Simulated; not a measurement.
# Tm4Cd4, PBE: a self-consistent calculation at fixed positions

Program: an electronic-structure code (development build), plane waves with its own PAW datasets. The cell is disordered. It was generated, and needn't be a real material.

## Input

Lengths are in Å, energies in eV and positions fractional. Keys for the starting density, mixing and convergence are left out.

```yaml
crystal:
  lattice:
    - [5.295636, 0.164213, 0.344843]
    - [-0.283125, 5.930652, 1.350903]
    - [-0.487284, 1.136253, 6.809233]
  atoms:
    - { symbol: Tm, position: [0.522296, 0.257624, 0.738346] }
    - { symbol: Tm, position: [0.047911, 0.553972, 0.635242] }
    - { symbol: Tm, position: [0.635576, 0.950746, 0.467827] }
    - { symbol: Tm, position: [0.908138, 0.840708, 0.916036] }
    - { symbol: Cd, position: [0.824447, 0.323006, 0.052935] }
    - { symbol: Cd, position: [0.719114, 0.508956, 0.323885] }
    - { symbol: Cd, position: [0.141733, 0.025535, 0.302274] }
    - { symbol: Cd, position: [0.400622, 0.819062, 0.090749] }
kpoints:
  mp_grid: { grid: [4, 3, 3], shift: [0.0, 0.0, 0.0] }
magnetization:
  spin_polarized: false
scf:
  occupations: { method: fermi_dirac }
  lower_state_search: "off"
hamiltonian:
  pseudopotentials: { kind: paw }
  xc: pbe
basis:
  ecutwfc: 420
```

## Result

- Free energy: -84660.4326 eV per cell, -10582.5541 eV per atom (its zero depends on the PAW datasets)
- Energy extrapolated to zero smearing: -84659.7387 eV per cell
- Valence electrons: 172
- k-points at the start of the run: 19
- Spin: not polarised

Electrons near each atom are the smooth valence density's integral over a sphere (radii in Å: Tm 1.40, Cd 1.40). The spheres may overlap, only waves up to 11 Å⁻¹ are summed, and the values aren't ionic charges.

| Atom | Electrons |
|---|---|
| Tm 1 | 21.06 |
| Tm 2 | 21.05 |
| Tm 3 | 21.02 |
| Tm 4 | 21.01 |
| Cd 5 | 19.04 |
| Cd 6 | 19.03 |
| Cd 7 | 18.95 |
| Cd 8 | 18.96 |

Long-wave Fourier components of the smooth valence density, as its integral over the cell times exp(-iG·r), in electrons:

| h k l | d, Å | Re | Im |
|---|---|---|---|
| 0 0 1 | 6.397 | 0.82 | -6.52 |
| 0 1 0 | 5.629 | 9.52 | 8.07 |
| 0 1 1 | 5.360 | 13.6 | -11.0 |
| 1 0 0 | 5.309 | 4.19 | 31.7 |
| 1 0 -1 | 4.087 | 7.74 | -1.97 |
| 1 0 1 | 4.084 | 9.82 | 4.17 |
| 1 -1 0 | 3.865 | -23.9 | -27.1 |
| 1 1 0 | 3.859 | -4.27 | -1.31 |
| 1 -1 -1 | 3.776 | -4.73 | 3.49 |
| 1 1 1 | 3.768 | -38.9 | -33.0 |
| 0 1 -1 | 3.599 | -4.37 | 17.6 |
| 0 1 2 | 3.392 | 10.3 | 49.8 |
| 0 0 2 | 3.199 | 2.32 | 0.56 |
| 0 2 1 | 3.038 | -46.4 | 1.64 |

This state isn't known to be the ground state.
